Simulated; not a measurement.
# LaGeS4Li2, r2SCAN: a self-consistent calculation at fixed positions

Program: an electronic-structure code (development build), plane waves with its own PAW datasets. The cell is a slab in vacuum. It was generated, and needn't be a real material.

## Input

Lengths are in Å, energies in eV and positions fractional. Keys for the starting density, mixing and convergence are left out.

```yaml
crystal:
  lattice:
    - [7.521951, 0.0, 0.0]
    - [-0.150915, 6.302304, 0.0]
    - [0.0, 0.0, 15.039912]
  atoms:
    - { symbol: La, position: [0.102287, 0.112959, 0.041378] }
    - { symbol: Ge, position: [0.619365, 0.081033, 0.037762] }
    - { symbol: S, position: [0.77915, 0.872137, 0.132026] }
    - { symbol: S, position: [0.478959, 0.267183, 0.131661] }
    - { symbol: S, position: [0.278796, 0.78201, 0.177417] }
    - { symbol: S, position: [0.943616, 0.377165, 0.162401] }
    - { symbol: Li, position: [0.364022, 0.604099, 0.05025] }
    - { symbol: Li, position: [0.840446, 0.594083, 0.044435] }
kpoints:
  mp_grid: { grid: [3, 3, 1], shift: [0.0, 0.5, 0.0] }
magnetization:
  spin_polarized: false
scf:
  occupations: { method: methfessel_paxton, width: 0.0891 }
  lower_state_search: "off"
hamiltonian:
  pseudopotentials: { kind: paw }
  xc: r2scan
basis:
  ecutwfc: 500
```

## Result

- Free energy: -14603.0137 eV per cell, -1825.3767 eV per atom (its zero depends on the PAW datasets)
- Energy extrapolated to zero smearing: -14603.0145 eV per cell
- Valence electrons: 55
- k-points at the start of the run: 5
- Spin: not polarised

Electrons near each atom are the smooth valence density's integral over a sphere (radii in Å: La 1.40, Ge 1.40, S 1.32, Li 1.40). The spheres may overlap, only waves up to 11 Å⁻¹ are summed, and the values aren't ionic charges.

| Atom | Electrons |
|---|---|
| La 1 | 8.11 |
| Ge 2 | 13.00 |
| S 3 | 5.24 |
| S 4 | 5.29 |
| S 5 | 4.99 |
| S 6 | 5.09 |
| Li 7 | 2.59 |
| Li 8 | 2.77 |

Long-wave Fourier components of the smooth valence density, as its integral over the cell times exp(-iG·r), in electrons:

| h k l | d, Å | Re | Im |
|---|---|---|---|
| 0 0 1 | 15.040 | 42.2 | -26.9 |
| 0 0 2 | 7.520 | 16.7 | -33.3 |
| 1 0 0 | 7.520 | -3.05 | 5.02 |
| 1 0 1 | 6.726 | -2.79 | 5.75 |
| 1 0 -1 | 6.726 | -4.34 | 5.41 |
| 0 1 0 | 6.302 | 13.7 | -8.57 |
| 0 1 1 | 5.813 | 11.8 | -11.6 |
| 0 1 -1 | 5.813 | 14.6 | -5.90 |
| 1 0 2 | 5.317 | -1.02 | 7.13 |
| 1 0 -2 | 5.317 | -7.23 | 4.08 |
| 0 0 3 | 5.013 | 0.74 | -21.9 |
| 1 -1 0 | 4.888 | -8.24 | 3.16 |
| 0 1 2 | 4.830 | 7.66 | -13.6 |
| 0 1 -2 | 4.830 | 15.3 | -2.59 |

This state isn't known to be the ground state.
